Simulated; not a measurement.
# RuLiRb2Cl6, LDA +U: a self-consistent calculation at fixed positions

Program: an electronic-structure code (development build), plane waves with its own PAW datasets. The cell is a known structure type with other elements put in, at an estimated volume. It was generated, and needn't be a real material.

## Input

Lengths are in Å, energies in eV and positions fractional. Keys for the starting density, mixing and convergence are left out.

```yaml
crystal:
  lattice:
    - [0.0, 4.8423119, 4.8423119]
    - [4.8423119, 0.0, 4.8423119]
    - [4.8423119, 4.8423119, 0.0]
  atoms:
    - { symbol: Ru, position: [0.0, 0.0, 0.0], spin: 5.0 }
    - { symbol: Li, position: [0.5, 0.5, 0.5] }
    - { symbol: Rb, position: [0.25, 0.25, 0.25] }
    - { symbol: Rb, position: [0.75, 0.75, 0.75] }
    - { symbol: Cl, position: [0.755043464, 0.244956536, 0.244956536] }
    - { symbol: Cl, position: [0.244956536, 0.755043464, 0.755043464] }
    - { symbol: Cl, position: [0.244956536, 0.755043464, 0.244956536] }
    - { symbol: Cl, position: [0.755043464, 0.244956536, 0.755043464] }
    - { symbol: Cl, position: [0.244956536, 0.244956536, 0.755043464] }
    - { symbol: Cl, position: [0.755043464, 0.755043464, 0.244956536] }
kpoints:
  mp_grid: { grid: [3, 3, 3], shift: [0.0, 0.0, 0.0] }
magnetization:
  spin_polarized: true
scf:
  occupations: { method: fermi_dirac }
hamiltonian:
  pseudopotentials: { kind: paw }
  xc: lda
  hubbard:
    projectors: all-electron-ortho-atomic
    sites: [{ species: Ru, l: d, u_eff: 2.95 }]
basis:
  ecutwfc: 420
```

## Result

- Free energy: -18577.7529 eV per cell, -1857.7753 eV per atom (its zero depends on the PAW datasets)
- Energy extrapolated to zero smearing: -18577.7514 eV per cell
- Valence electrons: 79
- k-points at the start of the run: 14 (the crystal's symmetry wasn't imposed)
- Spin: collinear
- Total spin moment of the cell: about 1.0 μB

Electrons near each atom are the smooth valence density's integral over a sphere (radii in Å: Ru 1.40, Li 1.40, Rb 1.40, Cl 1.28). The spheres may overlap, only waves up to 11 Å⁻¹ are summed, and the values aren't ionic charges. The spin moments are the program's own, from other spheres that don't overlap.

| Atom | Electrons | Spin moment, μB |
|---|---|---|
| Ru 1 | 15.12 | 0.72 |
| Li 2 | 2.80 | 0.00 |
| Rb 3 | 7.45 | 0.00 |
| Rb 4 | 7.45 | 0.00 |
| Cl 5 | 6.23 | 0.01 |
| Cl 6 | 6.23 | 0.01 |
| Cl 7 | 6.23 | 0.01 |
| Cl 8 | 6.23 | 0.01 |
| Cl 9 | 6.23 | 0.01 |
| Cl 10 | 6.23 | 0.01 |

Eigenvalues of the Hubbard occupation matrices (spin up; spin down):

- Ru 1 4d: 0.44 0.44 0.99 0.99 0.99; 0.22 0.40 0.40 0.99 0.99

Long-wave Fourier components of the smooth valence density, as its integral over the cell times exp(-iG·r), in electrons:

| h k l | d, Å | Re | Im |
|---|---|---|---|
| 0 0 1 | 5.591 | 12.2 | 0.00 |
| 0 1 0 | 5.591 | 12.2 | 0.00 |
| 1 0 0 | 5.591 | 12.2 | 0.00 |
| 1 1 1 | 5.591 | 12.2 | 0.00 |
| 0 1 1 | 4.842 | 13.1 | 0.00 |
| 1 0 1 | 4.842 | 13.1 | 0.00 |
| 1 1 0 | 4.842 | 13.1 | 0.00 |
| 0 1 -1 | 3.424 | 13.9 | 0.00 |
| 1 0 -1 | 3.424 | 13.8 | 0.00 |
| 1 1 2 | 3.424 | 13.8 | 0.00 |
| 1 2 1 | 3.424 | 13.9 | 0.00 |
| 1 -1 0 | 3.424 | 13.9 | 0.00 |
| 2 1 1 | 3.424 | 13.8 | 0.00 |
| 0 1 2 | 2.920 | 7.30 | 0.00 |

This state isn't known to be the ground state.
